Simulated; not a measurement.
# B2Ba4, r2SCAN: a self-consistent calculation at fixed positions

Program: an electronic-structure code (development build), plane waves with its own PAW datasets. The cell is a crystal's, with a point defect. It was generated, and needn't be a real material.

## Input

Lengths are in Å, energies in eV and positions fractional. Keys for the starting density, mixing and convergence are left out.

```yaml
crystal:
  lattice:
    - [-0.027878, 8.128471, 0.008135]
    - [4.045473, -0.013939, 0.040903]
    - [1.943, 2.017912, -7.23534]
  atoms:
    - { symbol: B, position: [0.036214, 0.008151, 0.988723] }
    - { symbol: Ba, position: [0.522574, 0.002261, 0.969388] }
    - { symbol: Ba, position: [0.200592, 0.425333, 0.286053] }
    - { symbol: Ba, position: [0.680638, 0.314993, 0.251397] }
    - { symbol: Ba, position: [0.314885, 0.619384, 0.757137] }
    - { symbol: B, position: [0.834108, 0.639919, 0.741889] }
kpoints:
  mp_grid: { grid: [3, 5, 3], shift: [0.0, 0.0, 0.0] }
magnetization:
  spin_polarized: false
scf:
  occupations: { method: fermi_dirac }
  lower_state_search: "off"
hamiltonian:
  pseudopotentials: { kind: paw }
  xc: r2scan
basis:
  ecutwfc: 500
```

## Result

- Free energy: -24162.7350 eV per cell, -4027.1225 eV per atom (its zero depends on the PAW datasets)
- Energy extrapolated to zero smearing: -24162.6230 eV per cell
- Valence electrons: 46
- k-points at the start of the run: 23
- Spin: not polarised

Electrons near each atom are the smooth valence density's integral over a sphere (radii in Å: B 1.15, Ba 1.40). The spheres may overlap, only waves up to 11 Å⁻¹ are summed, and the values aren't ionic charges.

| Atom | Electrons |
|---|---|
| B 1 | 2.05 |
| Ba 2 | 7.52 |
| Ba 3 | 7.38 |
| Ba 4 | 7.38 |
| Ba 5 | 7.42 |
| B 6 | 1.95 |

Long-wave Fourier components of the smooth valence density, as its integral over the cell times exp(-iG·r), in electrons:

| h k l | d, Å | Re | Im |
|---|---|---|---|
| 1 0 0 | 7.832 | -8.36 | -5.05 |
| 0 0 1 | 7.257 | 9.03 | -3.34 |
| 1 0 1 | 6.217 | -1.17 | -0.34 |
| 1 0 -1 | 4.729 | -7.71 | 2.67 |
| 0 1 0 | 3.917 | -4.34 | -2.06 |
| 2 0 0 | 3.916 | -4.90 | -3.56 |
| 2 0 1 | 3.912 | -4.24 | 2.29 |
| 0 1 1 | 3.876 | -3.82 | 2.87 |
| 1 0 2 | 3.691 | 1.41 | 1.50 |
| 0 0 2 | 3.628 | -8.86 | 4.25 |
| 1 -1 0 | 3.611 | -5.94 | 4.01 |
| 1 1 1 | 3.575 | -0.09 | -0.07 |
| 1 1 0 | 3.405 | 1.03 | 4.59 |
| 1 -1 -1 | 3.381 | -0.96 | -1.08 |

This state isn't known to be the ground state.
